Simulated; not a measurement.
# Ru2Te6, a composed functional: a self-consistent calculation at fixed positions

Program: an electronic-structure code (development build), plane waves with its own PAW datasets. The cell is a known structure type with other elements put in, at an estimated volume. It was generated, and needn't be a real material.

## Input

Lengths are in Å, energies in eV and positions fractional. Keys for the starting density, mixing and convergence are left out.

```yaml
crystal:
  lattice:
    - [3.35644499, -6.18567548, 0.0]
    - [3.35644499, -2.18219967, -5.78796707]
    - [7.37807608, 0.0, 0.0]
  atoms:
    - { symbol: Ru, position: [0.0, 0.0, 0.0] }
    - { symbol: Ru, position: [0.5, 0.5, 0.5] }
    - { symbol: Te, position: [0.35, 0.75, 0.75] }
    - { symbol: Te, position: [0.15, 0.35, 0.75] }
    - { symbol: Te, position: [0.75, 0.15, 0.75] }
    - { symbol: Te, position: [0.65, 0.25, 0.25] }
    - { symbol: Te, position: [0.85, 0.65, 0.25] }
    - { symbol: Te, position: [0.25, 0.85, 0.25] }
kpoints:
  mp_grid: { grid: [3, 3, 3], shift: [0.0, 0.0, 0.5] }
magnetization:
  spin_polarized: false
scf:
  occupations: { method: fermi_dirac }
  lower_state_search: "off"
hamiltonian:
  pseudopotentials: { kind: paw }
  xc: { exchange: r2scan, correlation: pbe }
basis:
  ecutwfc: 500
```

## Result

- Free energy: -53743.4239 eV per cell, -6717.9280 eV per atom (its zero depends on the PAW datasets)
- Energy extrapolated to zero smearing: -53743.2949 eV per cell
- Valence electrons: 128
- k-points at the start of the run: 6
- Spin: not polarised

Electrons near each atom are the smooth valence density's integral over a sphere (radii in Å: Ru 1.40, Te 1.40). The spheres may overlap, only waves up to 11 Å⁻¹ are summed, and the values aren't ionic charges.

| Atom | Electrons |
|---|---|
| Ru 1 | 15.22 |
| Ru 2 | 15.22 |
| Te 3 | 14.00 |
| Te 4 | 14.00 |
| Te 5 | 14.00 |
| Te 6 | 14.00 |
| Te 7 | 14.00 |
| Te 8 | 14.00 |

Long-wave Fourier components of the smooth valence density, as its integral over the cell times exp(-iG·r), in electrons:

| h k l | d, Å | Re | Im |
|---|---|---|---|
| 0 1 1 | 5.087 | 42.2 | 0.00 |
| 1 0 1 | 5.087 | 42.2 | 0.00 |
| 1 1 0 | 5.087 | 42.2 | 0.00 |
| 0 1 -1 | 3.681 | 9.26 | 0.00 |
| 1 0 -1 | 3.681 | 9.26 | 0.00 |
| 1 1 2 | 3.681 | 9.26 | 0.00 |
| 1 2 1 | 3.519 | -5.80 | 0.00 |
| 1 -1 0 | 3.519 | -5.80 | 0.00 |
| 2 1 1 | 3.519 | -5.80 | 0.00 |
| 0 0 2 | 3.079 | -37.6 | 0.00 |
| 1 2 0 | 3.055 | 40.3 | 0.00 |
| 1 2 2 | 3.055 | -40.3 | 0.00 |
| 1 -1 1 | 3.055 | -40.3 | 0.00 |
| 1 -1 -1 | 3.055 | 40.3 | 0.00 |

This state isn't known to be the ground state.
